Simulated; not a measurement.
# Ba15O16, r2SCAN: a self-consistent calculation at fixed positions

Program: an electronic-structure code (development build), plane waves with its own PAW datasets. The cell is a crystal's, with a point defect. It was generated, and needn't be a real material.

## Input

Lengths are in Å, energies in eV and positions fractional. Keys for the starting density, mixing and convergence are left out.

```yaml
crystal:
  lattice:
    - [-5.48684727, 5.48684727, 5.48684727]
    - [5.48684727, -5.48684727, 5.48684727]
    - [5.48684727, 5.48684727, -5.48684727]
  atoms:
    - { symbol: Ba, position: [0.0, 0.25, 0.75] }
    - { symbol: Ba, position: [0.0, 0.5, 0.5] }
    - { symbol: Ba, position: [0.0, 0.75, 0.25] }
    - { symbol: Ba, position: [0.25, 0.0, 0.75] }
    - { symbol: Ba, position: [0.25, 0.25, 0.5] }
    - { symbol: Ba, position: [0.25, 0.5, 0.25] }
    - { symbol: Ba, position: [0.25, 0.75, 0.0] }
    - { symbol: Ba, position: [0.5, 0.0, 0.5] }
    - { symbol: Ba, position: [0.5, 0.25, 0.25] }
    - { symbol: Ba, position: [0.5, 0.5, 0.0] }
    - { symbol: Ba, position: [0.5, 0.75, 0.75] }
    - { symbol: Ba, position: [0.75, 0.0, 0.25] }
    - { symbol: Ba, position: [0.75, 0.25, 0.0] }
    - { symbol: Ba, position: [0.75, 0.5, 0.75] }
    - { symbol: Ba, position: [0.75, 0.75, 0.5] }
    - { symbol: O, position: [0.5, 0.5, 0.5] }
    - { symbol: O, position: [0.5, 0.75, 0.25] }
    - { symbol: O, position: [0.5, 0.0, 0.0] }
    - { symbol: O, position: [0.5, 0.25, 0.75] }
    - { symbol: O, position: [0.75, 0.5, 0.25] }
    - { symbol: O, position: [0.741674473, 0.741674473, 0.0], spin: 0.1667 }
    - { symbol: O, position: [0.741674473, 0.0, 0.741674473], spin: 0.1667 }
    - { symbol: O, position: [0.75, 0.25, 0.5] }
    - { symbol: O, position: [0.0, 0.5, 0.0] }
    - { symbol: O, position: [0.0, 0.741674473, 0.741674473], spin: 0.1667 }
    - { symbol: O, position: [0.0, 0.0, 0.5] }
    - { symbol: O, position: [0.0, 0.258325527, 0.258325527], spin: 0.1667 }
    - { symbol: O, position: [0.25, 0.5, 0.75] }
    - { symbol: O, position: [0.25, 0.75, 0.5] }
    - { symbol: O, position: [0.258325527, 0.0, 0.258325527], spin: 0.1667 }
    - { symbol: O, position: [0.258325527, 0.258325527, 0.0], spin: 0.1667 }
kpoints:
  mp_grid: { grid: [3, 3, 3], shift: [0.5, 0.5, 0.5] }
magnetization:
  spin_polarized: true
scf:
  occupations: { method: fermi_dirac }
hamiltonian:
  pseudopotentials: { kind: paw }
  xc: r2scan
basis:
  ecutwfc: 500
total_charge: -1
```

## Result

- Free energy: -98595.4826 eV per cell, -3180.4994 eV per atom (its zero depends on the PAW datasets)
- Energy extrapolated to zero smearing: -98595.3663 eV per cell
- Valence electrons: 247
- k-points at the start of the run: 4
- Spin: collinear

Electrons near each atom are the smooth valence density's integral over a sphere (radii in Å: Ba 1.40, O 0.95). The spheres may overlap, only waves up to 11 Å⁻¹ are summed, and the values aren't ionic charges. The spin moments are the program's own, from other spheres that don't overlap.

| Atom | Electrons | Spin moment, μB |
|---|---|---|
| Ba 1 | 7.43 | 0.00 |
| Ba 2 | 7.46 | 0.01 |
| Ba 3 | 7.43 | 0.00 |
| Ba 4 | 7.43 | 0.00 |
| Ba 5 | 7.43 | 0.00 |
| Ba 6 | 7.43 | 0.00 |
| Ba 7 | 7.43 | 0.00 |
| Ba 8 | 7.46 | 0.01 |
| Ba 9 | 7.43 | 0.00 |
| Ba 10 | 7.46 | 0.01 |
| Ba 11 | 7.43 | 0.00 |
| Ba 12 | 7.43 | 0.00 |
| Ba 13 | 7.43 | 0.00 |
| Ba 14 | 7.43 | 0.00 |
| Ba 15 | 7.43 | 0.00 |
| O 16 | 5.64 | 0.00 |
| O 17 | 5.64 | 0.01 |
| O 18 | 5.64 | 0.00 |
| O 19 | 5.64 | 0.01 |
| O 20 | 5.64 | 0.01 |
| O 21 | 5.59 | 0.14 |
| O 22 | 5.59 | 0.14 |
| O 23 | 5.64 | 0.01 |
| O 24 | 5.64 | 0.00 |
| O 25 | 5.59 | 0.14 |
| O 26 | 5.64 | 0.00 |
| O 27 | 5.59 | 0.14 |
| O 28 | 5.64 | 0.01 |
| O 29 | 5.64 | 0.01 |
| O 30 | 5.59 | 0.14 |
| O 31 | 5.59 | 0.14 |

Long-wave Fourier components of the smooth valence density, as its integral over the cell times exp(-iG·r), in electrons:

| h k l | d, Å | Re | Im |
|---|---|---|---|
| 0 0 1 | 7.760 | -9.37 | 0.00 |
| 0 1 0 | 7.760 | -9.37 | 0.00 |
| 0 1 -1 | 7.760 | -9.37 | 0.00 |
| 1 0 0 | 7.760 | -9.37 | 0.00 |
| 1 0 -1 | 7.760 | -9.37 | 0.00 |
| 1 -1 0 | 7.760 | -9.37 | 0.00 |
| 1 1 -1 | 5.487 | -6.68 | 0.00 |
| 1 -1 1 | 5.487 | -6.68 | 0.00 |
| 1 -1 -1 | 5.487 | -6.68 | 0.00 |
| 0 1 1 | 4.480 | -6.90 | 0.00 |
| 0 1 -2 | 4.480 | -6.90 | 0.00 |
| 0 2 -1 | 4.480 | -6.90 | 0.00 |
| 1 0 1 | 4.480 | -6.90 | 0.00 |
| 1 0 -2 | 4.480 | -6.90 | 0.00 |

This state isn't known to be the ground state.
